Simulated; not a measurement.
# S6H2Ge2, PBE: a self-consistent calculation at fixed positions

Program: an electronic-structure code (development build), plane waves with its own PAW datasets. The cell is a known structure type with other elements put in, then strained and with its atoms displaced. It was generated, and needn't be a real material.

## Input

Lengths are in Å, energies in eV and positions fractional. Keys for the starting density, mixing and convergence are left out.

```yaml
crystal:
  lattice:
    - [6.004017, 0.0229, -0.010502]
    - [-2.982177, 5.194568, -0.001906]
    - [-3.005908, 1.715618, 6.023635]
  atoms:
    - { symbol: S, position: [0.914496, 0.728416, 0.732648] }
    - { symbol: S, position: [0.285828, 0.448579, 0.745295] }
    - { symbol: S, position: [0.552814, 0.094066, 0.753997] }
    - { symbol: S, position: [0.074982, 0.274451, 0.263876] }
    - { symbol: S, position: [0.681415, 0.530524, 0.238836] }
    - { symbol: S, position: [0.454023, 0.931323, 0.247228] }
    - { symbol: H, position: [0.34871, 0.698979, 0.980988] }
    - { symbol: H, position: [0.67942, 0.339656, 0.00984] }
    - { symbol: Ge, position: [0.061172, 0.914536, 0.197065] }
    - { symbol: Ge, position: [0.918086, 0.056291, 0.80135] }
kpoints:
  mp_grid: { grid: [4, 4, 3], shift: [0.0, 0.5, 0.5] }
magnetization:
  spin_polarized: false
scf:
  occupations: { method: fermi_dirac }
  lower_state_search: "off"
hamiltonian:
  pseudopotentials: { kind: paw }
  xc: pbe
basis:
  ecutwfc: 420
```

## Result

- Free energy: -14027.1785 eV per cell, -1402.7178 eV per atom (its zero depends on the PAW datasets)
- Energy extrapolated to zero smearing: -14027.0230 eV per cell
- Valence electrons: 66
- k-points at the start of the run: 24
- Spin: not polarised

Electrons near each atom are the smooth valence density's integral over a sphere (radii in Å: S 1.32, H 0.66, Ge 1.40). The spheres may overlap, only waves up to 11 Å⁻¹ are summed, and the values aren't ionic charges.

| Atom | Electrons |
|---|---|
| S 1 | 5.10 |
| S 2 | 5.03 |
| S 3 | 5.12 |
| S 4 | 5.01 |
| S 5 | 5.02 |
| S 6 | 5.11 |
| H 7 | 0.38 |
| H 8 | 0.38 |
| Ge 9 | 13.17 |
| Ge 10 | 13.31 |

Long-wave Fourier components of the smooth valence density, as its integral over the cell times exp(-iG·r), in electrons:

| h k l | d, Å | Re | Im |
|---|---|---|---|
| 0 0 1 | 6.021 | 9.10 | 0.12 |
| 1 0 0 | 5.007 | 17.0 | 1.58 |
| 0 1 0 | 5.006 | 18.5 | 0.88 |
| 1 -1 -1 | 4.985 | 18.4 | -1.19 |
| 1 0 -1 | 4.527 | 13.0 | 0.67 |
| 0 1 1 | 4.505 | 13.3 | 1.47 |
| 1 -1 0 | 4.493 | 12.9 | -0.57 |
| 0 1 -1 | 3.416 | -1.15 | -0.07 |
| 1 -1 -2 | 3.408 | 0.95 | 0.60 |
| 1 0 1 | 3.407 | -2.70 | 0.68 |
| 1 1 0 | 3.015 | 13.8 | 3.09 |
| 0 0 2 | 3.010 | -29.2 | -0.66 |
| 2 -1 -1 | 3.002 | 12.0 | -0.09 |
| 1 -2 -1 | 2.995 | 12.5 | -2.42 |

This state isn't known to be the ground state.
